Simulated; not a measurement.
# S, PBE: a self-consistent calculation at fixed positions

Program: an electronic-structure code (development build), plane waves with its own PAW datasets. The system is an isolated atom, molecule or cluster in a periodic box.

## Input

Lengths are in Å, energies in eV and positions fractional. Keys for the starting density, mixing and convergence are left out.

```yaml
crystal:
  lattice:
    - [9.483929, 0.0, 0.0]
    - [0.0, 9.473466, 0.0]
    - [0.0, 0.0, 9.468186]
  atoms:
    - { symbol: S, position: [0.5, 0.5, 0.5], spin: 2.0 }
kpoints:
  mp_grid: { grid: [1, 1, 1], shift: [0.0, 0.0, 0.0] }
magnetization:
  spin_polarized: true
scf:
  occupations: { method: fermi_dirac }
hamiltonian:
  pseudopotentials: { kind: paw }
  xc: pbe
basis:
  ecutwfc: 420
```

## Result

- Free energy: -899.0262 eV per cell, -899.0262 eV per atom (its zero depends on the PAW datasets)
- Energy extrapolated to zero smearing: -898.9758 eV per cell
- Valence electrons: 6
- k-points at the start of the run: 1 (the crystal's symmetry wasn't imposed)
- Spin: collinear
- Total spin moment of the cell: about 2.0 μB

Electrons near each atom are the smooth valence density's integral over a sphere (radii in Å: S 1.32). The spheres may overlap, only waves up to 11 Å⁻¹ are summed, and the values aren't ionic charges. The spin moments are the program's own, from other spheres that don't overlap.

| Atom | Electrons | Spin moment, μB |
|---|---|---|
| S 1 | 4.71 | 2.00 |

Long-wave Fourier components of the smooth valence density, as its integral over the cell times exp(-iG·r), in electrons:

| h k l | d, Å | Re | Im |
|---|---|---|---|
| 1 0 0 | 9.484 | -5.47 | 0.00 |
| 0 1 0 | 9.473 | -5.47 | 0.00 |
| 0 0 1 | 9.468 | -5.47 | 0.00 |
| 1 1 0 | 6.702 | 5.05 | 0.00 |
| 1 -1 0 | 6.702 | 4.95 | 0.00 |
| 1 0 1 | 6.701 | 4.95 | 0.00 |
| 1 0 -1 | 6.701 | 5.05 | 0.00 |
| 0 1 1 | 6.697 | 5.05 | 0.00 |
| 0 1 -1 | 6.697 | 4.94 | 0.00 |
| 1 1 1 | 5.471 | -4.62 | 0.00 |
| 1 1 -1 | 5.471 | -4.61 | 0.00 |
| 1 -1 1 | 5.471 | -4.43 | 0.00 |
| 1 -1 -1 | 5.471 | -4.62 | 0.00 |
| 2 0 0 | 4.742 | 4.19 | 0.00 |

This state isn't known to be the ground state.
